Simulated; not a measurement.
# Bi2O4I, r2SCAN: a self-consistent calculation at fixed positions

Program: an electronic-structure code (development build), plane waves with its own PAW datasets. The cell is a crystal's, with a point defect. It was generated, and needn't be a real material.

## Input

Lengths are in Å, energies in eV and positions fractional. Keys for the starting density, mixing and convergence are left out.

```yaml
crystal:
  lattice:
    - [3.898467, -0.03344, 0.013202]
    - [-0.03344, 3.867579, -0.022541]
    - [0.03221, -0.054996, 9.512059]
  atoms:
    - { symbol: Bi, position: [0.553072, 0.596426, 0.740615] }
    - { symbol: Bi, position: [0.493678, 0.436908, 0.258917] }
    - { symbol: O, position: [0.445173, 0.079493, 0.854195] }
    - { symbol: O, position: [0.012842, 0.552923, 0.886302] }
    - { symbol: O, position: [0.532377, 0.037054, 0.128253] }
    - { symbol: O, position: [0.084683, 0.486791, 0.126872] }
    - { symbol: I, position: [0.945923, 0.013307, 0.482944] }
kpoints:
  mp_grid: { grid: [5, 5, 2], shift: [0.5, 0.0, 0.5] }
magnetization:
  spin_polarized: false
scf:
  occupations: { method: fermi_dirac }
  lower_state_search: "off"
hamiltonian:
  pseudopotentials: { kind: paw }
  xc: r2scan
basis:
  ecutwfc: 500
```

## Result

- Free energy: -34613.4252 eV per cell, -4944.7750 eV per atom (its zero depends on the PAW datasets)
- Energy extrapolated to zero smearing: -34613.3072 eV per cell
- Valence electrons: 71
- k-points at the start of the run: 25
- Spin: not polarised

Electrons near each atom are the smooth valence density's integral over a sphere (radii in Å: Bi 1.40, O 0.95, I 1.40). The spheres may overlap, only waves up to 11 Å⁻¹ are summed, and the values aren't ionic charges.

| Atom | Electrons |
|---|---|
| Bi 1 | 12.61 |
| Bi 2 | 12.90 |
| O 3 | 5.43 |
| O 4 | 5.32 |
| O 5 | 5.48 |
| O 6 | 5.42 |
| I 7 | 15.13 |

Long-wave Fourier components of the smooth valence density, as its integral over the cell times exp(-iG·r), in electrons:

| h k l | d, Å | Re | Im |
|---|---|---|---|
| 0 0 1 | 9.511 | -1.21 | -1.66 |
| 0 0 2 | 4.756 | -9.57 | 2.58 |
| 1 0 0 | 3.898 | -7.78 | 3.28 |
| 0 1 0 | 3.867 | -5.11 | -1.60 |
| 1 0 1 | 3.615 | -11.7 | -7.08 |
| 1 0 -1 | 3.599 | -6.85 | -5.68 |
| 0 1 -1 | 3.597 | -2.27 | -0.62 |
| 0 1 1 | 3.568 | -20.3 | -0.32 |
| 0 0 3 | 3.171 | -20.5 | -3.94 |
| 1 0 2 | 3.025 | 26.5 | 4.32 |
| 0 1 -2 | 3.017 | 21.6 | -3.27 |
| 1 0 -2 | 3.005 | 26.2 | -1.41 |
| 0 1 2 | 2.983 | 22.0 | 0.31 |
| 1 -1 0 | 2.769 | 7.89 | 1.41 |

This state isn't known to be the ground state.
